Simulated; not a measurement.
# Be17O18, r2SCAN: a self-consistent calculation at fixed positions

Program: an electronic-structure code (development build), plane waves with its own PAW datasets. The cell is a crystal's, with a point defect. It was generated, and needn't be a real material.

## Input

Lengths are in Å, energies in eV and positions fractional. Keys for the starting density, mixing and convergence are left out.

```yaml
crystal:
  lattice:
    - [8.13733076, 0.0, 0.0]
    - [-4.06866538, 7.04713516, 0.0]
    - [0.0, 0.0, 4.38059639]
  atoms:
    - { symbol: Be, position: [0.111111111, 0.222222222, 0.0] }
    - { symbol: Be, position: [0.111111111, 0.555555556, 0.0] }
    - { symbol: Be, position: [0.444444444, 0.888888889, 0.0] }
    - { symbol: Be, position: [0.444444444, 0.222222222, 0.0] }
    - { symbol: Be, position: [0.444444444, 0.555555556, 0.0] }
    - { symbol: Be, position: [0.777777778, 0.888888889, 0.0] }
    - { symbol: Be, position: [0.777777778, 0.222222222, 0.0] }
    - { symbol: Be, position: [0.777777778, 0.555555556, 0.0] }
    - { symbol: Be, position: [0.222222222, 0.777777778, 0.5] }
    - { symbol: Be, position: [0.222222222, 0.111111111, 0.5] }
    - { symbol: Be, position: [0.222222222, 0.444444444, 0.5] }
    - { symbol: Be, position: [0.555555556, 0.777777778, 0.5] }
    - { symbol: Be, position: [0.555555556, 0.111111111, 0.5] }
    - { symbol: Be, position: [0.555555556, 0.444444444, 0.5] }
    - { symbol: Be, position: [0.888888889, 0.777777778, 0.5] }
    - { symbol: Be, position: [0.888888889, 0.111111111, 0.5] }
    - { symbol: Be, position: [0.888888889, 0.444444444, 0.5] }
    - { symbol: O, position: [0.111111111, 0.888888889, 0.376754353], spin: 0.25 }
    - { symbol: O, position: [0.111111111, 0.222222222, 0.379] }
    - { symbol: O, position: [0.111111111, 0.555555556, 0.379] }
    - { symbol: O, position: [0.444444444, 0.888888889, 0.379] }
    - { symbol: O, position: [0.444444444, 0.222222222, 0.379] }
    - { symbol: O, position: [0.444444444, 0.555555556, 0.379] }
    - { symbol: O, position: [0.777777778, 0.888888889, 0.379] }
    - { symbol: O, position: [0.777777778, 0.222222222, 0.379] }
    - { symbol: O, position: [0.777777778, 0.555555556, 0.379] }
    - { symbol: O, position: [0.221561102, 0.778438898, 0.87971996], spin: 0.25 }
    - { symbol: O, position: [0.221561102, 0.109788871, 0.87971996], spin: 0.25 }
    - { symbol: O, position: [0.222222222, 0.444444444, 0.879] }
    - { symbol: O, position: [0.555555556, 0.777777778, 0.879] }
    - { symbol: O, position: [0.555555556, 0.111111111, 0.879] }
    - { symbol: O, position: [0.555555556, 0.444444444, 0.879] }
    - { symbol: O, position: [0.890211129, 0.778438898, 0.87971996], spin: 0.25 }
    - { symbol: O, position: [0.888888889, 0.111111111, 0.879] }
    - { symbol: O, position: [0.888888889, 0.444444444, 0.879] }
kpoints:
  mp_grid: { grid: [3, 3, 4], shift: [0.0, 0.0, 0.5] }
magnetization:
  spin_polarized: true
scf:
  occupations: { method: fermi_dirac, width: 0.0677 }
hamiltonian:
  pseudopotentials: { kind: paw }
  xc: r2scan
basis:
  ecutwfc: 500
total_charge: -1
```

## Result

- Free energy: -11865.5097 eV per cell, -339.0146 eV per atom (its zero depends on the PAW datasets)
- Energy extrapolated to zero smearing: -11865.4743 eV per cell
- Valence electrons: 143
- k-points at the start of the run: 8
- Spin: collinear
- Total spin moment of the cell: about 1.0 μB

Electrons near each atom are the smooth valence density's integral over a sphere (radii in Å: Be 1.31, O 0.95). The spheres may overlap, only waves up to 11 Å⁻¹ are summed, and the values aren't ionic charges. The spin moments are the program's own, from other spheres that don't overlap.

| Atom | Electrons | Spin moment, μB |
|---|---|---|
| Be 1 | 4.34 | 0.00 |
| Be 2 | 4.34 | 0.00 |
| Be 3 | 4.34 | 0.00 |
| Be 4 | 4.34 | 0.00 |
| Be 5 | 4.34 | 0.00 |
| Be 6 | 4.34 | 0.00 |
| Be 7 | 4.37 | 0.00 |
| Be 8 | 4.34 | 0.00 |
| Be 9 | 4.30 | 0.00 |
| Be 10 | 4.30 | 0.00 |
| Be 11 | 4.35 | 0.00 |
| Be 12 | 4.35 | 0.00 |
| Be 13 | 4.35 | 0.00 |
| Be 14 | 4.35 | 0.00 |
| Be 15 | 4.30 | 0.00 |
| Be 16 | 4.35 | 0.00 |
| Be 17 | 4.35 | 0.00 |
| O 18 | 5.74 | 0.39 |
| O 19 | 5.97 | 0.00 |
| O 20 | 5.97 | 0.00 |
| O 21 | 5.97 | 0.00 |
| O 22 | 5.97 | 0.00 |
| O 23 | 5.98 | 0.00 |
| O 24 | 5.97 | 0.00 |
| O 25 | 5.98 | 0.00 |
| O 26 | 5.97 | 0.00 |
| O 27 | 5.84 | 0.13 |
| O 28 | 5.84 | 0.13 |
| O 29 | 5.97 | 0.01 |
| O 30 | 5.97 | 0.01 |
| O 31 | 5.97 | 0.00 |
| O 32 | 5.97 | 0.01 |
| O 33 | 5.84 | 0.13 |
| O 34 | 5.97 | 0.00 |
| O 35 | 5.97 | 0.00 |

Long-wave Fourier components of the smooth valence density, as its integral over the cell times exp(-iG·r), in electrons:

| h k l | d, Å | Re | Im |
|---|---|---|---|
| 1 0 0 | 7.047 | -0.98 | 0.84 |
| 1 -1 0 | 7.047 | -0.24 | 1.27 |
| 0 1 0 | 7.047 | -0.98 | -0.84 |
| 0 0 1 | 4.381 | -0.68 | 0.08 |
| 1 1 0 | 4.069 | -0.84 | 0.00 |
| 1 -2 0 | 4.069 | 0.42 | 0.73 |
| 2 -1 0 | 4.069 | 0.42 | 0.73 |
| 0 1 1 | 3.720 | -0.45 | -0.30 |
| 0 1 -1 | 3.720 | -0.38 | -0.39 |
| 1 0 1 | 3.720 | -0.38 | 0.39 |
| 1 0 -1 | 3.720 | -0.45 | 0.30 |
| 1 -1 1 | 3.720 | -0.04 | 0.54 |
| 1 -1 -1 | 3.720 | -0.15 | 0.53 |
| 2 0 0 | 3.524 | -0.13 | 0.66 |

This state isn't known to be the ground state.
